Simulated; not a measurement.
# Ag2I2, PBE: a self-consistent calculation at fixed positions

Program: an electronic-structure code (development build), plane waves with its own PAW datasets. The cell is strained, with displaced atoms. It was generated, and needn't be a real material.

## Input

Lengths are in Å, energies in eV and positions fractional. Keys for the starting density, mixing and convergence are left out.

```yaml
crystal:
  lattice:
    - [4.563899, 0.025848, -0.00486]
    - [-2.259565, 3.969423, -0.00937]
    - [-0.007969, -0.022343, 7.531226]
  atoms:
    - { symbol: Ag, position: [0.313916, 0.604129, 0.062949] }
    - { symbol: Ag, position: [0.637704, 0.36347, 0.478444] }
    - { symbol: I, position: [0.335517, 0.561632, 0.363569] }
    - { symbol: I, position: [0.572879, 0.342617, 0.888238] }
kpoints:
  mp_grid: { grid: [5, 5, 3], shift: [0.5, 0.0, 0.0] }
magnetization:
  spin_polarized: false
scf:
  occupations: { method: fermi_dirac }
  lower_state_search: "off"
hamiltonian:
  pseudopotentials: { kind: paw }
  xc: pbe
basis:
  ecutwfc: 420
```

## Result

- Free energy: -30204.5016 eV per cell, -7551.1254 eV per atom (its zero depends on the PAW datasets)
- Energy extrapolated to zero smearing: -30204.5016 eV per cell
- Valence electrons: 72
- k-points at the start of the run: 38
- Spin: not polarised

Electrons near each atom are the smooth valence density's integral over a sphere (radii in Å: Ag 1.40, I 1.40). The spheres may overlap, only waves up to 11 Å⁻¹ are summed, and the values aren't ionic charges.

| Atom | Electrons |
|---|---|
| Ag 1 | 18.40 |
| Ag 2 | 18.34 |
| I 3 | 15.66 |
| I 4 | 15.19 |

Long-wave Fourier components of the smooth valence density, as its integral over the cell times exp(-iG·r), in electrons:

| h k l | d, Å | Re | Im |
|---|---|---|---|
| 0 0 1 | 7.531 | 0.55 | -10.8 |
| 0 1 0 | 3.982 | -39.7 | -7.86 |
| 1 0 0 | 3.979 | -32.9 | -7.53 |
| 1 -1 0 | 3.941 | -2.47 | -0.39 |
| 0 0 2 | 3.766 | 24.3 | 17.3 |
| 0 1 -1 | 3.529 | -10.3 | -1.36 |
| 1 0 -1 | 3.525 | 14.1 | -13.2 |
| 0 1 1 | 3.512 | 12.2 | 17.5 |
| 1 0 1 | 3.511 | -14.2 | -10.9 |
| 1 -1 1 | 3.493 | 18.0 | 11.3 |
| 1 -1 -1 | 3.490 | -20.3 | 8.78 |
| 0 1 -2 | 2.744 | -25.3 | 3.63 |
| 1 0 -2 | 2.741 | -5.00 | 14.6 |
| 1 0 2 | 2.728 | -17.6 | -8.80 |

This state isn't known to be the ground state.
